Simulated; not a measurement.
# Bi3S4, PBEsol: a self-consistent calculation at fixed positions

Program: an electronic-structure code (development build), plane waves with its own PAW datasets. The cell is a known structure type with other elements put in, then strained and with its atoms displaced. It was generated, and needn't be a real material.

## Input

Lengths are in Å, energies in eV and positions fractional. Keys for the starting density, mixing and convergence are left out.

```yaml
crystal:
  lattice:
    - [4.154744, -0.040646, 0.118202]
    - [-2.112573, 3.495259, -0.062106]
    - [-1.711904, 1.167565, 12.672064]
  atoms:
    - { symbol: Bi, position: [0.032006, 0.017653, 0.012295] }
    - { symbol: Bi, position: [0.33256, 0.562555, 0.286801] }
    - { symbol: Bi, position: [0.548208, 0.382788, 0.70932] }
    - { symbol: S, position: [0.122791, 0.8494, 0.420656] }
    - { symbol: S, position: [0.816975, 0.06045, 0.602403] }
    - { symbol: S, position: [0.303685, 0.693428, 0.85635] }
    - { symbol: S, position: [0.710243, 0.335992, 0.15425] }
kpoints:
  mp_grid: { grid: [5, 5, 2], shift: [0.0, 0.5, 0.0] }
magnetization:
  spin_polarized: false
scf:
  occupations: { method: fermi_dirac, width: 0.1308 }
  lower_state_search: "off"
hamiltonian:
  pseudopotentials: { kind: paw }
  xc: pbesol
basis:
  ecutwfc: 420
```

## Result

- Free energy: -40266.7872 eV per cell, -5752.3982 eV per atom (its zero depends on the PAW datasets)
- Energy extrapolated to zero smearing: -40266.7014 eV per cell
- Valence electrons: 69
- k-points at the start of the run: 26
- Spin: not polarised

Electrons near each atom are the smooth valence density's integral over a sphere (radii in Å: Bi 1.40, S 1.32). The spheres may overlap, only waves up to 11 Å⁻¹ are summed, and the values aren't ionic charges.

| Atom | Electrons |
|---|---|
| Bi 1 | 12.58 |
| Bi 2 | 12.66 |
| Bi 3 | 12.67 |
| S 4 | 5.07 |
| S 5 | 5.18 |
| S 6 | 5.14 |
| S 7 | 5.23 |

Long-wave Fourier components of the smooth valence density, as its integral over the cell times exp(-iG·r), in electrons:

| h k l | d, Å | Re | Im |
|---|---|---|---|
| 0 0 1 | 12.716 | 4.51 | -0.71 |
| 0 0 2 | 6.358 | -8.60 | -2.77 |
| 0 0 3 | 4.239 | 17.6 | -1.43 |
| 1 -1 0 | 3.565 | 9.69 | 0.19 |
| 1 -1 -1 | 3.561 | -4.13 | -3.58 |
| 1 0 0 | 3.532 | -2.54 | -6.15 |
| 0 1 0 | 3.460 | -3.90 | -1.90 |
| 1 0 -1 | 3.442 | 15.9 | 3.90 |
| 0 1 1 | 3.418 | 13.1 | 1.07 |
| 1 0 1 | 3.366 | -0.39 | -6.13 |
| 1 -1 1 | 3.317 | 13.7 | 2.07 |
| 1 -1 -2 | 3.308 | 10.7 | 1.36 |
| 0 1 -1 | 3.265 | 0.36 | -3.39 |
| 0 0 4 | 3.179 | 8.95 | -0.34 |

This state isn't known to be the ground state.
